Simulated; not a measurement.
# TiBr2, PBE: a self-consistent calculation at fixed positions

Program: an electronic-structure code (development build), plane waves with its own PAW datasets. The cell is a known structure type with other elements put in, then strained and with its atoms displaced. It was generated, and needn't be a real material.

## Input

Lengths are in Å, energies in eV and positions fractional. Keys for the starting density, mixing and convergence are left out.

```yaml
crystal:
  lattice:
    - [3.911065, 0.008282, 0.113849]
    - [-1.94836, 3.440865, 0.006296]
    - [0.174385, 0.111817, 5.891846]
  atoms:
    - { symbol: Ti, position: [0.931451, 0.970917, 0.019866] }
    - { symbol: Br, position: [0.344355, 0.664563, 0.292775] }
    - { symbol: Br, position: [0.641964, 0.332413, 0.744044] }
kpoints:
  mp_grid: { grid: [5, 5, 3], shift: [0.0, 0.0, 0.5] }
magnetization:
  spin_polarized: false
scf:
  occupations: { method: fermi_dirac }
  lower_state_search: "off"
hamiltonian:
  pseudopotentials: { kind: paw }
  xc: pbe
basis:
  ecutwfc: 420
```

## Result

- Free energy: -8068.4050 eV per cell, -2689.4683 eV per atom (its zero depends on the PAW datasets)
- Energy extrapolated to zero smearing: -8068.3251 eV per cell
- Valence electrons: 26
- k-points at the start of the run: 38
- Spin: not polarised

Electrons near each atom are the smooth valence density's integral over a sphere (radii in Å: Ti 1.40, Br 1.40). The spheres may overlap, only waves up to 11 Å⁻¹ are summed, and the values aren't ionic charges.

| Atom | Electrons |
|---|---|
| Ti 1 | 10.60 |
| Br 2 | 6.11 |
| Br 3 | 6.08 |

Long-wave Fourier components of the smooth valence density, as its integral over the cell times exp(-iG·r), in electrons:

| h k l | d, Å | Re | Im |
|---|---|---|---|
| 0 0 1 | 5.881 | 8.42 | -1.07 |
| 0 1 0 | 3.443 | 4.30 | 1.44 |
| 1 0 0 | 3.401 | 3.04 | 3.18 |
| 1 -1 0 | 3.394 | 4.93 | 1.87 |
| 1 0 1 | 3.037 | 2.89 | 2.58 |
| 0 1 1 | 3.021 | 12.6 | -0.12 |
| 1 -1 1 | 2.982 | 12.6 | 0.46 |
| 0 0 2 | 2.941 | 1.80 | -0.56 |
| 0 1 -1 | 2.924 | 2.57 | 1.66 |
| 1 -1 -1 | 2.899 | 2.10 | 1.94 |
| 1 0 -1 | 2.860 | 10.4 | 4.43 |
| 1 0 2 | 2.305 | 7.97 | 0.63 |
| 0 1 2 | 2.278 | 6.32 | -0.53 |
| 1 -1 2 | 2.259 | 5.96 | -0.09 |

This state isn't known to be the ground state.
